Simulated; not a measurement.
# SiOH2, r2SCAN: a self-consistent calculation at fixed positions

Program: an electronic-structure code (development build), plane waves with its own PAW datasets. The system is an isolated atom, molecule or cluster in a periodic box.

## Input

Lengths are in Å, energies in eV and positions fractional. Keys for the starting density, mixing and convergence are left out.

```yaml
crystal:
  lattice:
    - [12.54176, 0.0, 0.0]
    - [0.0, 13.172647, 0.0]
    - [0.0, 0.0, 12.864934]
  atoms:
    - { symbol: Si, position: [0.508584926, 0.482415757, 0.4828336] }
    - { symbol: O, position: [0.565017179, 0.432483875, 0.575944175] }
    - { symbol: H, position: [0.434982821, 0.414149886, 0.424055825] }
    - { symbol: H, position: [0.524964823, 0.585850114, 0.454310457] }
kpoints:
  mp_grid: { grid: [1, 1, 1], shift: [0.0, 0.0, 0.0] }
magnetization:
  spin_polarized: false
scf:
  occupations: { method: fixed }
  lower_state_search: "off"
hamiltonian:
  pseudopotentials: { kind: paw }
  xc: r2scan
basis:
  ecutwfc: 500
```

## Result

- Free energy: -1237.8016 eV per cell, -309.4504 eV per atom (its zero depends on the PAW datasets)
- Valence electrons: 12
- k-points at the start of the run: 1
- Spin: not polarised

Electrons near each atom are the smooth valence density's integral over a sphere (radii in Å: Si 1.40, O 0.95, H 0.66). The spheres may overlap, only waves up to 11 Å⁻¹ are summed, and the values aren't ionic charges.

| Atom | Electrons |
|---|---|
| Si 1 | 4.84 |
| O 2 | 5.72 |
| H 3 | 0.71 |
| H 4 | 0.75 |

Long-wave Fourier components of the smooth valence density, as its integral over the cell times exp(-iG·r), in electrons:

| h k l | d, Å | Re | Im |
|---|---|---|---|
| 0 1 0 | 13.173 | -10.7 | -3.00 |
| 0 0 1 | 12.865 | -10.7 | 1.86 |
| 1 0 0 | 12.542 | -11.0 | 2.47 |
| 0 1 1 | 9.204 | 10.6 | 0.92 |
| 0 1 -1 | 9.204 | 8.50 | 4.28 |
| 1 1 0 | 9.083 | 10.5 | 0.45 |
| 1 -1 0 | 9.083 | 9.05 | -4.89 |
| 1 0 1 | 8.980 | 8.48 | -3.80 |
| 1 0 -1 | 8.980 | 11.1 | -0.54 |
| 1 1 1 | 7.420 | -9.22 | 1.70 |
| 1 1 -1 | 7.420 | -9.59 | -2.40 |
| 1 -1 1 | 7.420 | -5.98 | 5.17 |
| 1 -1 -1 | 7.420 | -10.2 | 3.36 |
| 0 2 0 | 6.586 | 7.43 | 5.11 |

This state isn't known to be the ground state.
